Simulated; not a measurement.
# Si6K2H6, PBE: a self-consistent calculation at fixed positions

Program: an electronic-structure code (development build), plane waves with its own PAW datasets. The cell is a known structure type with other elements put in, at an estimated volume. It was generated, and needn't be a real material.

## Input

Lengths are in Å, energies in eV and positions fractional. Keys for the starting density, mixing and convergence are left out.

```yaml
crystal:
  lattice:
    - [0.0, 4.956031, 4.956031]
    - [4.956031, 0.0, 4.956031]
    - [4.956031, 4.956031, 0.0]
  atoms:
    - { symbol: Si, position: [0.8622, 0.1378, 0.1378] }
    - { symbol: Si, position: [0.1378, 0.8622, 0.1378] }
    - { symbol: Si, position: [0.1378, 0.8622, 0.8622] }
    - { symbol: Si, position: [0.8622, 0.1378, 0.8622] }
    - { symbol: Si, position: [0.1378, 0.1378, 0.8622] }
    - { symbol: Si, position: [0.8622, 0.8622, 0.1378] }
    - { symbol: K, position: [0.25, 0.25, 0.25] }
    - { symbol: K, position: [0.75, 0.75, 0.75] }
    - { symbol: H, position: [0.7428, 0.2572, 0.2572] }
    - { symbol: H, position: [0.2572, 0.7428, 0.2572] }
    - { symbol: H, position: [0.2572, 0.7428, 0.7428] }
    - { symbol: H, position: [0.7428, 0.2572, 0.7428] }
    - { symbol: H, position: [0.2572, 0.2572, 0.7428] }
    - { symbol: H, position: [0.7428, 0.7428, 0.2572] }
kpoints:
  mp_grid: { grid: [3, 3, 3], shift: [0.0, 0.0, 0.0] }
magnetization:
  spin_polarized: false
scf:
  occupations: { method: fermi_dirac, width: 0.1424 }
  lower_state_search: "off"
hamiltonian:
  pseudopotentials: { kind: paw }
  xc: pbe
basis:
  ecutwfc: 420
```

## Result

- Free energy: -6952.5805 eV per cell, -496.6129 eV per atom (its zero depends on the PAW datasets)
- Energy extrapolated to zero smearing: -6952.2736 eV per cell
- Valence electrons: 48
- k-points at the start of the run: 4
- Spin: not polarised

Electrons near each atom are the smooth valence density's integral over a sphere (radii in Å: Si 1.40, K 1.40, H 0.66). The spheres may overlap, only waves up to 11 Å⁻¹ are summed, and the values aren't ionic charges.

| Atom | Electrons |
|---|---|
| Si 1 | 5.74 |
| Si 2 | 5.74 |
| Si 3 | 5.74 |
| Si 4 | 5.74 |
| Si 5 | 5.74 |
| Si 6 | 5.74 |
| K 7 | 7.83 |
| K 8 | 7.83 |
| H 9 | 0.93 |
| H 10 | 0.93 |
| H 11 | 0.93 |
| H 12 | 0.93 |
| H 13 | 0.93 |
| H 14 | 0.93 |

Long-wave Fourier components of the smooth valence density, as its integral over the cell times exp(-iG·r), in electrons:

| h k l | d, Å | Re | Im |
|---|---|---|---|
| 0 0 1 | 5.723 | 11.0 | 0.00 |
| 0 1 0 | 5.723 | 11.0 | 0.00 |
| 1 0 0 | 5.723 | 11.0 | 0.00 |
| 1 1 1 | 5.723 | 11.0 | 0.00 |
| 0 1 1 | 4.956 | -2.39 | 0.00 |
| 1 0 1 | 4.956 | -2.39 | 0.00 |
| 1 1 0 | 4.956 | -2.39 | 0.00 |
| 0 1 -1 | 3.504 | 12.2 | 0.00 |
| 1 0 -1 | 3.504 | 12.2 | 0.00 |
| 1 1 2 | 3.504 | 12.2 | 0.00 |
| 1 2 1 | 3.504 | 12.2 | 0.00 |
| 1 -1 0 | 3.504 | 12.2 | 0.00 |
| 2 1 1 | 3.504 | 12.2 | 0.00 |
| 0 1 2 | 2.989 | 1.32 | 0.00 |

This state isn't known to be the ground state.
